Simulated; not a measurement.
# Au2F2Zr2, PBE0: a self-consistent calculation at fixed positions

Program: an electronic-structure code (development build), plane waves with its own PAW datasets. The cell is a known structure type with other elements put in, then strained and with its atoms displaced. It was generated, and needn't be a real material.

## Input

Lengths are in Å, energies in eV and positions fractional. Keys for the starting density, mixing and convergence are left out.

```yaml
crystal:
  lattice:
    - [3.570831, -0.126328, 0.050031]
    - [-0.126328, 3.340811, -0.034474]
    - [0.089796, -0.061874, 6.465424]
  atoms:
    - { symbol: Au, position: [0.268415, 0.249209, 0.669972] }
    - { symbol: Au, position: [0.764213, 0.747333, 0.354885] }
    - { symbol: F, position: [0.768621, 0.265647, 0.990417] }
    - { symbol: F, position: [0.224757, 0.718991, 0.992597] }
    - { symbol: Zr, position: [0.234481, 0.235131, 0.240756] }
    - { symbol: Zr, position: [0.794046, 0.763775, 0.783369] }
kpoints:
  mp_grid: { grid: [3, 4, 2], shift: [0, 0, 0] }
magnetization:
  spin_polarized: false
scf:
  occupations: { method: fermi_dirac }
hamiltonian:
  pseudopotentials: { kind: paw }
  xc: pbe0
basis:
  ecutwfc: 420
```

## Result

The hybrid ran on the mesh above. Its free energy and density were then corrected to a 5×5×3 mesh, by adding the change that a PBE run showed between the two meshes.

- Free energy: -36285.7775 eV per cell, -6047.6296 eV per atom (its zero depends on the PAW datasets)
- Valence electrons: 76
- k-points at the start of the run: 14
- Spin: not polarised

Electrons near each atom are the smooth valence density's integral over a sphere (radii in Å: Au 1.40, F 0.96, Zr 1.40). The spheres may overlap, only waves up to 11 Å⁻¹ are summed, and the values aren't ionic charges.

| Atom | Electrons |
|---|---|
| Au 1 | 18.49 |
| Au 2 | 18.48 |
| F 3 | 6.87 |
| F 4 | 6.86 |
| Zr 5 | 10.44 |
| Zr 6 | 10.66 |

Long-wave Fourier components of the smooth valence density, as its integral over the cell times exp(-iG·r), in electrons:

| h k l | d, Å | Re | Im |
|---|---|---|---|
| 0 0 1 | 6.463 | -2.83 | 1.96 |
| 1 0 0 | 3.562 | 3.93 | -0.14 |
| 0 1 0 | 3.334 | -0.62 | -0.07 |
| 0 0 2 | 3.231 | -11.1 | 4.64 |
| 1 0 1 | 3.156 | 10.1 | -1.61 |
| 1 0 -1 | 3.085 | -6.22 | 0.28 |
| 0 1 -1 | 2.985 | -9.45 | -0.79 |
| 0 1 1 | 2.941 | 6.67 | -0.61 |
| 1 -1 0 | 2.528 | 18.9 | -2.83 |
| 1 0 2 | 2.426 | -19.1 | 5.44 |
| 1 -1 1 | 2.381 | -17.1 | 1.33 |
| 1 0 -2 | 2.362 | 18.7 | 0.80 |
| 1 1 0 | 2.350 | -16.8 | 2.96 |
| 0 1 -2 | 2.342 | 16.1 | 3.04 |

This state isn't known to be the ground state.
